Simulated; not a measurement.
# Zn2AgAu, PBE: a self-consistent calculation at fixed positions

Program: an electronic-structure code (development build), plane waves with its own PAW datasets. The cell is strained, with displaced atoms. It was generated, and needn't be a real material.

## Input

Lengths are in Å, energies in eV and positions fractional. Keys for the starting density, mixing and convergence are left out.

```yaml
crystal:
  lattice:
    - [-0.010839, 3.155816, 3.148731]
    - [3.154237, -0.010468, 3.14836]
    - [3.140855, 3.142062, 0.002915]
  atoms:
    - { symbol: Zn, position: [0.245851, 0.315854, 0.199636] }
    - { symbol: Zn, position: [0.664016, 0.713321, 0.814684] }
    - { symbol: Ag, position: [0.039153, 0.960882, 0.066252] }
    - { symbol: Au, position: [0.532792, 0.376749, 0.546053] }
kpoints:
  mp_grid: { grid: [5, 5, 5], shift: [0.0, 0.0, 0.5] }
magnetization:
  spin_polarized: false
scf:
  occupations: { method: fermi_dirac }
  lower_state_search: "off"
hamiltonian:
  pseudopotentials: { kind: paw }
  xc: pbe
basis:
  ecutwfc: 420
```

## Result

- Free energy: -27377.3745 eV per cell, -6844.3436 eV per atom (its zero depends on the PAW datasets)
- Energy extrapolated to zero smearing: -27377.3527 eV per cell
- Valence electrons: 62
- k-points at the start of the run: 63
- Spin: not polarised

Electrons near each atom are the smooth valence density's integral over a sphere (radii in Å: Zn 1.40, Ag 1.40, Au 1.40). The spheres may overlap, only waves up to 11 Å⁻¹ are summed, and the values aren't ionic charges.

| Atom | Electrons |
|---|---|
| Zn 1 | 11.61 |
| Zn 2 | 11.61 |
| Ag 3 | 18.32 |
| Au 4 | 18.05 |

Long-wave Fourier components of the smooth valence density, as its integral over the cell times exp(-iG·r), in electrons:

| h k l | d, Å | Re | Im |
|---|---|---|---|
| 1 0 0 | 3.648 | -3.99 | -2.04 |
| 0 1 0 | 3.648 | -1.72 | -5.46 |
| 1 1 1 | 3.632 | 3.95 | -8.89 |
| 0 0 1 | 3.627 | 6.58 | -2.17 |
| 1 0 1 | 3.154 | 4.29 | -18.0 |
| 0 1 1 | 3.153 | 6.55 | 5.87 |
| 1 1 0 | 3.147 | 9.14 | 3.82 |
| 1 -1 0 | 2.239 | 26.0 | -6.37 |
| 2 1 1 | 2.229 | 27.0 | -0.13 |
| 1 2 1 | 2.228 | 25.3 | 6.24 |
| 0 1 -1 | 2.227 | 22.2 | 12.6 |
| 1 0 -1 | 2.227 | 28.3 | 5.92 |
| 1 1 2 | 2.221 | 28.2 | -5.74 |
| 2 0 1 | 1.906 | 1.48 | -1.05 |

This state isn't known to be the ground state.
